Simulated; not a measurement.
# OsYBa2O6, PBE: a self-consistent calculation at fixed positions

Program: an electronic-structure code (development build), plane waves with its own PAW datasets. The cell is a known structure type with other elements put in, at an estimated volume. It was generated, and needn't be a real material.

## Input

Lengths are in Å, energies in eV and positions fractional. Keys for the starting density, mixing and convergence are left out.

```yaml
crystal:
  lattice:
    - [0.0, 4.19202162, 4.19202162]
    - [4.19202162, 0.0, 4.19202162]
    - [4.19202162, 4.19202162, 0.0]
  atoms:
    - { symbol: Os, position: [0.0, 0.0, 0.0], spin: 3.0 }
    - { symbol: "Y", position: [0.5, 0.5, 0.5] }
    - { symbol: Ba, position: [0.25, 0.25, 0.25] }
    - { symbol: Ba, position: [0.75, 0.75, 0.75] }
    - { symbol: O, position: [0.765981453, 0.234018547, 0.234018547] }
    - { symbol: O, position: [0.234018547, 0.765981453, 0.765981453] }
    - { symbol: O, position: [0.234018547, 0.765981453, 0.234018547] }
    - { symbol: O, position: [0.765981453, 0.234018547, 0.765981453] }
    - { symbol: O, position: [0.234018547, 0.234018547, 0.765981453] }
    - { symbol: O, position: [0.765981453, 0.765981453, 0.234018547] }
kpoints:
  mp_grid: { grid: [4, 4, 4], shift: [0.0, 0.0, 0.0] }
magnetization:
  spin_polarized: true
scf:
  occupations: { method: fermi_dirac }
hamiltonian:
  pseudopotentials: { kind: paw }
  xc: pbe
basis:
  ecutwfc: 420
```

## Result

- Free energy: -30546.9290 eV per cell, -3054.6929 eV per atom (its zero depends on the PAW datasets)
- Energy extrapolated to zero smearing: -30546.8940 eV per cell
- Valence electrons: 83
- k-points at the start of the run: 8
- Spin: collinear
- Total spin moment of the cell: about 2.7 μB

Electrons near each atom are the smooth valence density's integral over a sphere (radii in Å: Os 1.40, Y 1.40, Ba 1.40, O 0.95). The spheres may overlap, only waves up to 11 Å⁻¹ are summed, and the values aren't ionic charges. The spin moments are the program's own, from other spheres that don't overlap.

| Atom | Electrons | Spin moment, μB |
|---|---|---|
| Os 1 | 15.52 | 1.16 |
| Y 2 | 9.19 | 0.01 |
| Ba 3 | 7.37 | 0.01 |
| Ba 4 | 7.37 | 0.01 |
| O 5 | 5.71 | 0.10 |
| O 6 | 5.71 | 0.10 |
| O 7 | 5.71 | 0.10 |
| O 8 | 5.71 | 0.10 |
| O 9 | 5.71 | 0.10 |
| O 10 | 5.71 | 0.10 |

Long-wave Fourier components of the smooth valence density, as its integral over the cell times exp(-iG·r), in electrons:

| h k l | d, Å | Re | Im |
|---|---|---|---|
| 0 0 1 | 4.840 | 7.78 | 0.00 |
| 0 1 0 | 4.840 | 7.78 | 0.00 |
| 1 0 0 | 4.840 | 7.78 | 0.00 |
| 1 1 1 | 4.840 | 7.78 | 0.00 |
| 0 1 1 | 4.192 | 18.4 | 0.00 |
| 1 0 1 | 4.192 | 18.4 | 0.00 |
| 1 1 0 | 4.192 | 18.4 | 0.00 |
| 0 1 -1 | 2.964 | 12.0 | 0.00 |
| 1 0 -1 | 2.964 | 12.0 | 0.00 |
| 1 1 2 | 2.964 | 12.0 | 0.00 |
| 1 2 1 | 2.964 | 12.0 | 0.00 |
| 1 -1 0 | 2.964 | 12.0 | 0.00 |
| 2 1 1 | 2.964 | 12.0 | 0.00 |
| 0 1 2 | 2.528 | 2.28 | 0.00 |

This state isn't known to be the ground state.
